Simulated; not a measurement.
# F6Rb2Cu, a composed functional: a self-consistent calculation at fixed positions

Program: an electronic-structure code (development build), plane waves with its own PAW datasets. The cell is a known structure type with other elements put in, at an estimated volume. It was generated, and needn't be a real material.

## Input

Lengths are in Å, energies in eV and positions fractional. Keys for the starting density, mixing and convergence are left out.

```yaml
crystal:
  lattice:
    - [-3.075257, 3.075257, 4.346111]
    - [3.075257, -3.075257, 4.346111]
    - [3.075257, 3.075257, -4.346111]
  atoms:
    - { symbol: F, position: [0.199, 0.199, 0.0] }
    - { symbol: F, position: [0.801, 0.801, 0.0] }
    - { symbol: F, position: [0.197, 0.197, 0.394] }
    - { symbol: F, position: [0.197, 0.803, 0.0] }
    - { symbol: F, position: [0.803, 0.803, 0.606] }
    - { symbol: F, position: [0.803, 0.197, 0.0] }
    - { symbol: Rb, position: [0.75, 0.25, 0.5] }
    - { symbol: Rb, position: [0.25, 0.75, 0.5] }
    - { symbol: Cu, position: [0.0, 0.0, 0.0] }
kpoints:
  mp_grid: { grid: [4, 4, 4], shift: [0.0, 0.0, 0.0] }
magnetization:
  spin_polarized: false
scf:
  occupations: { method: tetrahedron }
  lower_state_search: "off"
hamiltonian:
  pseudopotentials: { kind: paw }
  xc: { exchange: r2scan, correlation: pbe }
basis:
  ecutwfc: 500
```

## Result

- Free energy: -18045.9596 eV per cell, -2005.1066 eV per atom (its zero depends on the PAW datasets)
- Valence electrons: 79
- k-points at the start of the run: 13
- Spin: not polarised

Electrons near each atom are the smooth valence density's integral over a sphere (radii in Å: F 0.96, Rb 1.40, Cu 1.40). The spheres may overlap, only waves up to 11 Å⁻¹ are summed, and the values aren't ionic charges.

| Atom | Electrons |
|---|---|
| F 1 | 6.77 |
| F 2 | 6.77 |
| F 3 | 6.77 |
| F 4 | 6.77 |
| F 5 | 6.77 |
| F 6 | 6.77 |
| Rb 7 | 7.47 |
| Rb 8 | 7.47 |
| Cu 9 | 22.34 |

Long-wave Fourier components of the smooth valence density, as its integral over the cell times exp(-iG·r), in electrons:

| h k l | d, Å | Re | Im |
|---|---|---|---|
| 0 1 0 | 5.021 | 29.3 | 0.00 |
| 0 1 -1 | 5.021 | 29.3 | 0.00 |
| 1 0 0 | 5.021 | 29.3 | 0.00 |
| 1 0 -1 | 5.021 | 29.3 | 0.00 |
| 0 0 1 | 4.349 | 19.5 | 0.00 |
| 1 -1 0 | 4.349 | 19.5 | 0.00 |
| 1 1 -1 | 4.346 | 19.3 | 0.00 |
| 1 -1 1 | 3.075 | 16.5 | 0.00 |
| 1 -1 -1 | 3.075 | 16.5 | 0.00 |
| 0 2 -1 | 3.074 | 16.3 | 0.00 |
| 1 1 0 | 3.074 | 16.3 | 0.00 |
| 1 1 -2 | 3.074 | 16.3 | 0.00 |
| 2 0 -1 | 3.074 | 16.3 | 0.00 |
| 0 1 1 | 2.622 | 11.2 | 0.00 |

This state isn't known to be the ground state.
